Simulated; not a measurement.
# Co2Pt2Re2, a composed functional: a self-consistent calculation at fixed positions

Program: an electronic-structure code (development build), plane waves with its own PAW datasets. The cell is a known structure type with other elements put in, then strained and with its atoms displaced. It was generated, and needn't be a real material.

## Input

Lengths are in Å, energies in eV and positions fractional. Keys for the starting density, mixing and convergence are left out.

```yaml
crystal:
  lattice:
    - [4.080412, -0.02648, 0.024093]
    - [-2.063139, 3.646913, -0.052026]
    - [0.03104, -0.059477, 5.376501]
  atoms:
    - { symbol: Co, position: [0.333152, 0.646755, 0.743482] }
    - { symbol: Co, position: [0.661603, 0.346987, 0.248528] }
    - { symbol: Pt, position: [0.321887, 0.660439, 0.247212] }
    - { symbol: Pt, position: [0.666278, 0.311741, 0.743526] }
    - { symbol: Re, position: [0.00073, 0.022089, 0.995989] }
    - { symbol: Re, position: [0.999806, 0.987044, 0.500407] }
kpoints:
  mp_grid: { grid: [5, 5, 4], shift: [0.5, 0.5, 0.0] }
magnetization:
  spin_polarized: false
scf:
  occupations: { method: gaussian, width: 0.0213 }
  lower_state_search: "off"
hamiltonian:
  pseudopotentials: { kind: paw }
  xc: { exchange: r2scan, correlation: pbe }
basis:
  ecutwfc: 500
```

## Result

- Free energy: -57087.7776 eV per cell, -9514.6296 eV per atom (its zero depends on the PAW datasets)
- Energy extrapolated to zero smearing: -57087.7770 eV per cell
- Valence electrons: 100
- k-points at the start of the run: 51
- Spin: not polarised

Electrons near each atom are the smooth valence density's integral over a sphere (radii in Å: Co 1.39, Pt 1.40, Re 1.40). The spheres may overlap, only waves up to 11 Å⁻¹ are summed, and the values aren't ionic charges.

| Atom | Electrons |
|---|---|
| Co 1 | 17.32 |
| Co 2 | 17.32 |
| Pt 3 | 17.47 |
| Pt 4 | 17.47 |
| Re 5 | 13.72 |
| Re 6 | 13.75 |

Long-wave Fourier components of the smooth valence density, as its integral over the cell times exp(-iG·r), in electrons:

| h k l | d, Å | Re | Im |
|---|---|---|---|
| 0 0 1 | 5.375 | -0.84 | 0.33 |
| 0 1 0 | 3.633 | -8.24 | -1.89 |
| 1 -1 0 | 3.577 | -5.72 | 1.28 |
| 1 0 0 | 3.538 | -6.45 | -0.70 |
| 0 1 -1 | 3.041 | 1.34 | -3.34 |
| 1 -1 1 | 3.007 | -5.20 | 1.12 |
| 0 1 1 | 2.980 | -0.97 | -0.22 |
| 1 0 -1 | 2.957 | -2.31 | 0.05 |
| 1 0 1 | 2.954 | 2.97 | -0.15 |
| 1 -1 -1 | 2.950 | 5.82 | 2.23 |
| 0 0 2 | 2.688 | -28.7 | -2.00 |
| 0 1 -2 | 2.184 | 29.0 | -0.69 |
| 1 -1 2 | 2.171 | 26.9 | 0.99 |
| 1 0 -2 | 2.141 | 27.4 | -0.75 |

This state isn't known to be the ground state.
